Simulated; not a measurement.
# VF3K, PBE with spin-orbit coupling: a self-consistent calculation at fixed positions

Program: an electronic-structure code (development build), plane waves with its own PAW datasets. The cell matches entry 4344527 of the Crystallography Open Database, at 0.997 times its volume per atom.

## Input

Lengths are in Å, energies in eV and positions fractional. Keys for the starting density, mixing and convergence are left out.

```yaml
crystal:
  lattice:
    - [4.127312, 0.0, 0.0]
    - [0.0, 4.127312, 0.0]
    - [0.0, 0.0, 4.127312]
  atoms:
    - { symbol: V, position: [0.5, 0.5, 0.5], spin: 2, spin_axis: [0.0, 0.0, 1.0] }
    - { symbol: F, position: [0.5, 0.5, 0.0] }
    - { symbol: F, position: [0.0, 0.5, 0.5] }
    - { symbol: F, position: [0.5, 0.0, 0.5] }
    - { symbol: K, position: [0.0, 0.0, 0.0] }
kpoints:
  mp_grid: { grid: [4, 4, 4], shift: [0.0, 0.0, 0.0] }
magnetization:
  noncollinear: true
  spin_orbit: true
scf:
  occupations: { method: fermi_dirac }
hamiltonian:
  pseudopotentials: { kind: paw_fr }
  xc: pbe
basis:
  ecutwfc: 420
```

## Result

- Free energy: -6880.1994 eV per cell, -1376.0399 eV per atom (its zero depends on the PAW datasets)
- Energy extrapolated to zero smearing: -6880.1975 eV per cell
- Valence electrons: 43
- k-points at the start of the run: 18
- Spin: spinor wavefunctions
- Total spin moment of the cell: about (0.0, 0.0, 3.0) μB

Electrons near each atom are the smooth valence density's integral over a sphere (radii in Å: V 1.40, F 0.96, K 1.40). The spheres may overlap, only waves up to 11 Å⁻¹ are summed, and the values aren't ionic charges. The spin moments are the program's own, under a smooth weight round each atom that overlaps its neighbours', so an atom can show some of a neighbour's spin and they needn't add up to the total.

| Atom | Electrons | Spin moment (x, y, z), μB |
|---|---|---|
| V 1 | 12.39 | 0.00, 0.00, 2.40 |
| F 2 | 6.74 | 0.00, 0.00, 0.23 |
| F 3 | 6.74 | 0.00, 0.00, 0.23 |
| F 4 | 6.74 | 0.00, 0.00, 0.23 |
| K 5 | 7.83 | 0.00, 0.00, 0.01 |

Long-wave Fourier components of the smooth valence density, as its integral over the cell times exp(-iG·r), in electrons:

| h k l | d, Å | Re | Im |
|---|---|---|---|
| 0 0 1 | 4.127 | -9.85 | 0.00 |
| 0 1 0 | 4.127 | -9.85 | 0.00 |
| 1 0 0 | 4.127 | -9.85 | 0.00 |
| 0 1 1 | 2.918 | 7.73 | 0.00 |
| 0 1 -1 | 2.918 | 7.73 | 0.00 |
| 1 0 1 | 2.918 | 7.73 | 0.00 |
| 1 0 -1 | 2.918 | 7.73 | 0.00 |
| 1 1 0 | 2.918 | 7.73 | 0.00 |
| 1 -1 0 | 2.918 | 7.73 | 0.00 |
| 1 1 1 | 2.383 | 11.0 | 0.00 |
| 1 1 -1 | 2.383 | 11.0 | 0.00 |
| 1 -1 1 | 2.383 | 11.0 | 0.00 |
| 1 -1 -1 | 2.383 | 11.0 | 0.00 |
| 0 0 2 | 2.064 | 21.6 | 0.00 |

This state isn't known to be the ground state.
